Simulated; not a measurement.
# Cd2Cr2Cl6, LDA with spin-orbit coupling: a self-consistent calculation at fixed positions

Program: an electronic-structure code (development build), plane waves with its own PAW datasets. The cell is a known structure type with other elements put in, then strained and with its atoms displaced. It was generated, and needn't be a real material.

## Input

Lengths are in Å, energies in eV and positions fractional. Keys for the starting density, mixing and convergence are left out.

```yaml
crystal:
  lattice:
    - [3.504271, 5.880114, -0.047384]
    - [-3.420609, 5.831812, -0.022117]
    - [-0.021673, -0.034419, 5.638665]
  atoms:
    - { symbol: Cd, position: [0.377544, 0.264444, 0.788346] }
    - { symbol: Cd, position: [0.666783, 0.694795, 0.228399] }
    - { symbol: Cr, position: [0.985089, 0.024121, 0.049058] }
    - { symbol: Cr, position: [0.002641, 0.977361, 0.486557] }
    - { symbol: Cl, position: [0.161056, 0.64394, 0.337249] }
    - { symbol: Cl, position: [0.257691, 0.835951, 0.779456] }
    - { symbol: Cl, position: [0.179689, 0.156494, 0.329876] }
    - { symbol: Cl, position: [0.826393, 0.348238, 0.761367] }
    - { symbol: Cl, position: [0.682075, 0.128692, 0.300477] }
    - { symbol: Cl, position: [0.851897, 0.832786, 0.778518] }
kpoints:
  mp_grid: { grid: [3, 3, 3], shift: [0.0, 0.0, 0.5] }
magnetization:
  noncollinear: true
  spin_orbit: true
scf:
  occupations: { method: fermi_dirac, width: 0.0202 }
hamiltonian:
  pseudopotentials: { kind: paw_fr }
  xc: lda
basis:
  ecutwfc: 420
```

## Result

- Free energy: -29154.9955 eV per cell, -2915.4995 eV per atom (its zero depends on the PAW datasets)
- Energy extrapolated to zero smearing: -29154.9868 eV per cell
- Valence electrons: 110
- k-points at the start of the run: 14
- Spin: spinor wavefunctions, with every site's spin moment under 0.01 μB

Electrons near each atom are the smooth valence density's integral over a sphere (radii in Å: Cd 1.40, Cr 1.40, Cl 1.28). The spheres may overlap, only waves up to 11 Å⁻¹ are summed, and the values aren't ionic charges.

| Atom | Electrons |
|---|---|
| Cd 1 | 18.53 |
| Cd 2 | 18.55 |
| Cr 3 | 13.39 |
| Cr 4 | 14.01 |
| Cl 5 | 6.22 |
| Cl 6 | 6.28 |
| Cl 7 | 6.21 |
| Cl 8 | 6.11 |
| Cl 9 | 6.28 |
| Cl 10 | 6.20 |

Long-wave Fourier components of the smooth valence density, as its integral over the cell times exp(-iG·r), in electrons:

| h k l | d, Å | Re | Im |
|---|---|---|---|
| 1 0 0 | 5.997 | 12.2 | 3.12 |
| 0 1 0 | 5.924 | 22.9 | -0.28 |
| 1 1 0 | 5.855 | 8.25 | 3.84 |
| 0 0 1 | 5.638 | 0.99 | -3.42 |
| 1 0 -1 | 4.134 | -23.6 | 8.16 |
| 1 1 -1 | 4.086 | 13.2 | -1.89 |
| 0 1 1 | 4.085 | 20.3 | -3.91 |
| 0 1 -1 | 4.084 | -23.7 | -1.38 |
| 1 0 1 | 4.082 | 12.8 | -1.44 |
| 1 1 1 | 4.037 | -20.9 | -2.95 |
| 1 -1 0 | 3.462 | 37.8 | -7.94 |
| 2 1 0 | 3.421 | 42.4 | -4.15 |
| 1 2 0 | 3.380 | 36.5 | 6.33 |
| 2 0 0 | 2.999 | -0.11 | 1.21 |

A later search on this cell and these settings reached a lower state, so the state above isn't the ground state.
